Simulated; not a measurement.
# Ba2AgBrO2, LDA: a self-consistent calculation at fixed positions

Program: an electronic-structure code (development build), plane waves with its own PAW datasets. The cell is a known structure type with other elements put in, at an estimated volume. It was generated, and needn't be a real material.

## Input

Lengths are in Å, energies in eV and positions fractional. Keys for the starting density, mixing and convergence are left out.

```yaml
crystal:
  lattice:
    - [4.303828, 0.0, 0.0]
    - [-2.151914, 3.72723, 0.0]
    - [-2.151914, 1.24241, 9.857949]
  atoms:
    - { symbol: Ba, position: [0.7475, 0.2525, 0.2425] }
    - { symbol: Ba, position: [0.2525, 0.7475, 0.7575] }
    - { symbol: Ag, position: [0.5, 0.5, 0.5] }
    - { symbol: Br, position: [0.0, 0.0, 0.0] }
    - { symbol: O, position: [0.439, 0.561, 0.317] }
    - { symbol: O, position: [0.561, 0.439, 0.683] }
kpoints:
  mp_grid: { grid: [5, 5, 2], shift: [0.5, 0.5, 0.5] }
magnetization:
  spin_polarized: false
scf:
  occupations: { method: fermi_dirac, width: 0.0675 }
  lower_state_search: "off"
hamiltonian:
  pseudopotentials: { kind: paw }
  xc: lda
basis:
  ecutwfc: 420
```

## Result

- Free energy: -22827.8195 eV per cell, -3804.6366 eV per atom (its zero depends on the PAW datasets)
- Energy extrapolated to zero smearing: -22827.8195 eV per cell
- Valence electrons: 58
- k-points at the start of the run: 15
- Spin: not polarised

Electrons near each atom are the smooth valence density's integral over a sphere (radii in Å: Ba 1.40, Ag 1.40, Br 1.40, O 0.95). The spheres may overlap, only waves up to 11 Å⁻¹ are summed, and the values aren't ionic charges.

| Atom | Electrons |
|---|---|
| Ba 1 | 7.39 |
| Ba 2 | 7.39 |
| Ag 3 | 18.96 |
| Br 4 | 6.09 |
| O 5 | 5.72 |
| O 6 | 5.72 |

Long-wave Fourier components of the smooth valence density, as its integral over the cell times exp(-iG·r), in electrons:

| h k l | d, Å | Re | Im |
|---|---|---|---|
| 0 0 1 | 9.858 | -15.7 | 0.00 |
| 0 0 2 | 4.929 | 1.06 | 0.00 |
| 1 0 0 | 3.698 | -20.0 | 0.00 |
| 1 -1 -1 | 3.698 | -20.0 | 0.00 |
| 0 1 0 | 3.698 | -20.0 | 0.00 |
| 1 0 -1 | 3.614 | 16.0 | 0.00 |
| 1 -1 0 | 3.614 | 16.0 | 0.00 |
| 0 1 1 | 3.614 | 16.0 | 0.00 |
| 1 0 1 | 3.328 | 25.4 | 0.00 |
| 1 -1 -2 | 3.328 | 25.4 | 0.00 |
| 0 1 -1 | 3.328 | 25.4 | 0.00 |
| 0 0 3 | 3.286 | -2.08 | 0.00 |
| 1 0 -2 | 3.153 | -7.19 | 0.00 |
| 1 -1 1 | 3.153 | -7.19 | 0.00 |

This state isn't known to be the ground state.
